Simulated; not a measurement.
# LaGa2, a composed functional: a self-consistent calculation at fixed positions

Program: an electronic-structure code (development build), plane waves with its own PAW datasets. The cell is a known structure type with other elements put in, then strained and with its atoms displaced. It was generated, and needn't be a real material.

## Input

Lengths are in Å, energies in eV and positions fractional. Keys for the starting density, mixing and convergence are left out.

```yaml
crystal:
  lattice:
    - [2.272797, 3.873687, -0.004382]
    - [-2.25768, 3.864959, 0.017096]
    - [-0.020561, 0.007027, 4.147325]
  atoms:
    - { symbol: La, position: [0.035303, 0.942307, 0.031708] }
    - { symbol: Ga, position: [0.348494, 0.316979, 0.50183] }
    - { symbol: Ga, position: [0.59463, 0.701726, 0.5219] }
kpoints:
  mp_grid: { grid: [5, 5, 4], shift: [0.0, 0.0, 0.5] }
magnetization:
  spin_polarized: false
scf:
  occupations: { method: gaussian, width: 0.0102 }
  lower_state_search: "off"
hamiltonian:
  pseudopotentials: { kind: paw }
  xc: { exchange: slater, correlation: pbe }
basis:
  ecutwfc: 420
```

## Result

- Free energy: -13358.1522 eV per cell, -4452.7174 eV per atom (its zero depends on the PAW datasets)
- Energy extrapolated to zero smearing: -13358.1521 eV per cell
- Valence electrons: 37
- k-points at the start of the run: 50
- Spin: not polarised

Electrons near each atom are the smooth valence density's integral over a sphere (radii in Å: La 1.40, Ga 1.40). The spheres may overlap, only waves up to 11 Å⁻¹ are summed, and the values aren't ionic charges.

| Atom | Electrons |
|---|---|
| La 1 | 8.16 |
| Ga 2 | 12.10 |
| Ga 3 | 12.13 |

Long-wave Fourier components of the smooth valence density, as its integral over the cell times exp(-iG·r), in electrons:

| h k l | d, Å | Re | Im |
|---|---|---|---|
| 0 0 1 | 4.147 | -14.9 | 0.32 |
| 1 0 0 | 3.916 | -8.95 | -3.92 |
| 0 1 0 | 3.903 | -1.93 | 2.50 |
| 1 1 0 | 3.869 | -2.53 | -0.20 |
| 1 0 -1 | 2.857 | 16.5 | 3.29 |
| 0 1 1 | 2.857 | 8.67 | -0.12 |
| 1 0 1 | 2.838 | 14.9 | -0.18 |
| 1 1 1 | 2.834 | 11.5 | 0.16 |
| 0 1 -1 | 2.828 | 10.2 | 1.96 |
| 1 1 -1 | 2.824 | 9.14 | 2.31 |
| 1 -1 0 | 2.265 | 15.1 | 2.06 |
| 2 1 0 | 2.245 | 15.4 | 3.93 |
| 1 2 0 | 2.238 | 16.7 | 1.93 |
| 0 0 2 | 2.074 | 15.4 | -2.71 |

This state isn't known to be the ground state.
